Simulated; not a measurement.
# As4Ru8, PBE: a self-consistent calculation at fixed positions

Program: an electronic-structure code (development build), plane waves with its own PAW datasets. The cell is a known structure type with other elements put in, then strained and with its atoms displaced. It was generated, and needn't be a real material.

## Input

Lengths are in Å, energies in eV and positions fractional. Keys for the starting density, mixing and convergence are left out.

```yaml
crystal:
  lattice:
    - [7.156103, -0.154463, -0.005908]
    - [-0.132198, 6.01117, 0.172592]
    - [-0.003306, 0.112848, 4.084104]
  atoms:
    - { symbol: As, position: [0.113708, 0.237985, 0.266869] }
    - { symbol: As, position: [0.880069, 0.759512, 0.71943] }
    - { symbol: As, position: [0.613544, 0.245572, 0.747952] }
    - { symbol: As, position: [0.378813, 0.744007, 0.239586] }
    - { symbol: Ru, position: [0.065364, 0.842777, 0.237927] }
    - { symbol: Ru, position: [0.924708, 0.139955, 0.763976] }
    - { symbol: Ru, position: [0.567913, 0.655106, 0.789559] }
    - { symbol: Ru, position: [0.428001, 0.362441, 0.253723] }
    - { symbol: Ru, position: [0.847831, 0.477675, 0.218208] }
    - { symbol: Ru, position: [0.166211, 0.521321, 0.741779] }
    - { symbol: Ru, position: [0.332574, 0.025521, 0.761656] }
    - { symbol: Ru, position: [0.646819, 0.956428, 0.242472] }
kpoints:
  mp_grid: { grid: [3, 3, 5], shift: [0.5, 0.0, 0.0] }
magnetization:
  spin_polarized: false
scf:
  occupations: { method: fermi_dirac }
  lower_state_search: "off"
hamiltonian:
  pseudopotentials: { kind: paw }
  xc: pbe
basis:
  ecutwfc: 420
```

## Result

- Free energy: -66453.2174 eV per cell, -5537.7681 eV per atom (its zero depends on the PAW datasets)
- Energy extrapolated to zero smearing: -66452.9859 eV per cell
- Valence electrons: 188
- k-points at the start of the run: 23
- Spin: not polarised

Electrons near each atom are the smooth valence density's integral over a sphere (radii in Å: As 1.40, Ru 1.40). The spheres may overlap, only waves up to 11 Å⁻¹ are summed, and the values aren't ionic charges.

| Atom | Electrons |
|---|---|
| As 1 | 14.74 |
| As 2 | 14.84 |
| As 3 | 14.67 |
| As 4 | 15.00 |
| Ru 5 | 15.52 |
| Ru 6 | 15.49 |
| Ru 7 | 15.49 |
| Ru 8 | 15.46 |
| Ru 9 | 15.11 |
| Ru 10 | 15.07 |
| Ru 11 | 15.14 |
| Ru 12 | 15.23 |

Long-wave Fourier components of the smooth valence density, as its integral over the cell times exp(-iG·r), in electrons:

| h k l | d, Å | Re | Im |
|---|---|---|---|
| 1 0 0 | 7.151 | -0.29 | -1.34 |
| 0 1 0 | 6.000 | 0.91 | 3.31 |
| 1 -1 0 | 4.698 | 3.09 | 2.54 |
| 1 1 0 | 4.501 | 0.27 | 0.44 |
| 0 0 1 | 4.079 | 5.02 | -0.31 |
| 2 0 0 | 3.575 | 14.9 | 1.14 |
| 1 0 1 | 3.544 | -14.7 | 1.73 |
| 1 0 -1 | 3.543 | 8.35 | 2.46 |
| 0 1 1 | 3.465 | 1.62 | 4.60 |
| 0 1 -1 | 3.288 | -3.13 | -0.71 |
| 1 -1 -1 | 3.149 | -6.22 | 0.35 |
| 2 -1 0 | 3.132 | 10.2 | -2.10 |
| 1 1 1 | 3.088 | -4.14 | -5.25 |
| 1 -1 1 | 3.015 | 2.78 | 0.81 |

This state isn't known to be the ground state.
